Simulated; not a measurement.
# U2Se2Sb2, PBEsol: a self-consistent calculation at fixed positions

Program: an electronic-structure code (development build), plane waves with its own PAW datasets. The cell matches entry 9008343 of the Crystallography Open Database, at 1.019 times its volume per atom.

## Input

Lengths are in Å, energies in eV and positions fractional. Keys for the starting density, mixing and convergence are left out.

```yaml
crystal:
  lattice:
    - [4.199567, 0.0, 0.0]
    - [0.0, 4.199567, 0.0]
    - [0.0, 0.0, 8.736268]
  atoms:
    - { symbol: U, position: [0.0, 0.0, 0.0] }
    - { symbol: U, position: [0.5, 0.5, 0.0] }
    - { symbol: Se, position: [0.5, 0.0, 0.6315] }
    - { symbol: Se, position: [0.0, 0.5, 0.3685] }
    - { symbol: Sb, position: [0.5, 0.0, 0.2885] }
    - { symbol: Sb, position: [0.0, 0.5, 0.7115] }
kpoints:
  mp_grid: { grid: [4, 4, 2], shift: [0.0, 0.0, 0.5] }
magnetization:
  spin_polarized: false
scf:
  occupations: { method: fermi_dirac }
  lower_state_search: "off"
hamiltonian:
  pseudopotentials: { kind: paw }
  xc: pbesol
basis:
  ecutwfc: 420
```

## Result

- Free energy: -51474.6969 eV per cell, -8579.1161 eV per atom (its zero depends on the PAW datasets)
- Energy extrapolated to zero smearing: -51474.4421 eV per cell
- Valence electrons: 90
- k-points at the start of the run: 6
- Spin: not polarised

Electrons near each atom are the smooth valence density's integral over a sphere (radii in Å: U 1.40, Se 1.40, Sb 1.40). The spheres may overlap, only waves up to 11 Å⁻¹ are summed, and the values aren't ionic charges.

| Atom | Electrons |
|---|---|
| U 1 | 11.17 |
| U 2 | 11.17 |
| Se 3 | 14.80 |
| Se 4 | 14.80 |
| Sb 5 | 13.02 |
| Sb 6 | 13.02 |

Long-wave Fourier components of the smooth valence density, as the integral over the cell of the density times exp(-iG·r), in electrons:

| h k l | d, Å | Re | Im |
|---|---|---|---|
| 0 0 1 | 8.736 | -2.43 | 0.00 |
| 0 0 2 | 4.368 | -4.49 | 0.00 |
| 0 1 1 | 3.785 | 0.00 | -2.14 |
| 0 1 -1 | 3.785 | 0.00 | 2.14 |
| 1 0 1 | 3.785 | 0.00 | 2.14 |
| 1 0 -1 | 3.785 | 0.00 | -2.14 |
| 0 1 2 | 3.027 | 0.00 | -13.5 |
| 0 1 -2 | 3.027 | 0.00 | 13.5 |
| 1 0 2 | 3.027 | 0.00 | 13.5 |
| 1 0 -2 | 3.027 | 0.00 | -13.5 |
| 1 1 0 | 2.970 | -28.6 | 0.00 |
| 1 -1 0 | 2.970 | -28.6 | 0.00 |
| 0 0 3 | 2.912 | 38.8 | 0.00 |
| 1 1 1 | 2.812 | 27.5 | 0.00 |

This state isn't known to be the ground state.
